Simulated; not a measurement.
# Co2Ce2Al, a composed functional: a self-consistent calculation at fixed positions

Program: an electronic-structure code (development build), plane waves with its own PAW datasets. The cell is a known structure type with other elements put in, then strained and with its atoms displaced. It was generated, and needn't be a real material.

## Input

Lengths are in Å, energies in eV and positions fractional. Keys for the starting density, mixing and convergence are left out.

```yaml
crystal:
  lattice:
    - [0.061161, 5.579435, -0.054079]
    - [4.098817, 0.045645, 0.0077]
    - [2.071898, 2.854946, -4.37181]
  atoms:
    - { symbol: Co, position: [0.737122, 0.472402, 0.992574] }
    - { symbol: Co, position: [0.25545, 0.463679, 0.016375] }
    - { symbol: Ce, position: [0.304037, 0.767503, 0.397296] }
    - { symbol: Ce, position: [0.670766, 0.245706, 0.612203] }
    - { symbol: Al, position: [0.013343, 0.01479, 0.986103] }
kpoints:
  mp_grid: { grid: [2, 3, 3], shift: [0, 0, 0] }
magnetization:
  spin_polarized: false
scf:
  occupations: { method: fermi_dirac, width: 0.0533 }
hamiltonian:
  pseudopotentials: { kind: paw }
  xc:
    exchange: pbe
    correlation: pbe
    exx: { coeff: 0.307, omega: 0.275 }
basis:
  ecutwfc: 420
```

## Result

The hybrid ran on the mesh above. Its free energy and density were then corrected to a 4×5×4 mesh, by adding the change that a PBE run showed between the two meshes.

- Free energy: -23942.8847 eV per cell, -4788.5769 eV per atom (its zero depends on the PAW datasets)
- Valence electrons: 61
- k-points at the start of the run: 10
- Spin: not polarised

Electrons near each atom are the smooth valence density's integral over a sphere (radii in Å: Co 1.39, Ce 1.40, Al 1.40). The spheres may overlap, only waves up to 11 Å⁻¹ are summed, and the values aren't ionic charges.

| Atom | Electrons |
|---|---|
| Co 1 | 16.75 |
| Co 2 | 16.80 |
| Ce 3 | 9.25 |
| Ce 4 | 9.31 |
| Al 5 | 2.24 |

Long-wave Fourier components of the smooth valence density, as its integral over the cell times exp(-iG·r), in electrons:

| h k l | d, Å | Re | Im |
|---|---|---|---|
| 1 0 1 | 4.737 | -6.31 | -0.16 |
| 1 0 0 | 4.654 | -6.45 | -0.70 |
| 0 0 1 | 4.348 | 19.5 | -0.33 |
| 0 1 0 | 3.713 | -25.5 | -5.78 |
| 0 1 1 | 3.701 | -19.5 | -5.33 |
| 1 1 1 | 3.338 | -6.79 | 0.38 |
| 1 -1 0 | 3.268 | -6.51 | -1.55 |
| 2 0 1 | 2.789 | -16.1 | 0.49 |
| 1 1 2 | 2.659 | 8.91 | 0.62 |
| 1 1 0 | 2.637 | 6.91 | 0.34 |
| 1 -1 1 | 2.631 | 10.3 | -0.17 |
| 1 -1 -1 | 2.594 | 3.73 | 0.47 |
| 1 0 2 | 2.593 | 0.63 | 0.28 |
| 1 0 -1 | 2.552 | 6.09 | 0.61 |

This state isn't known to be the ground state.
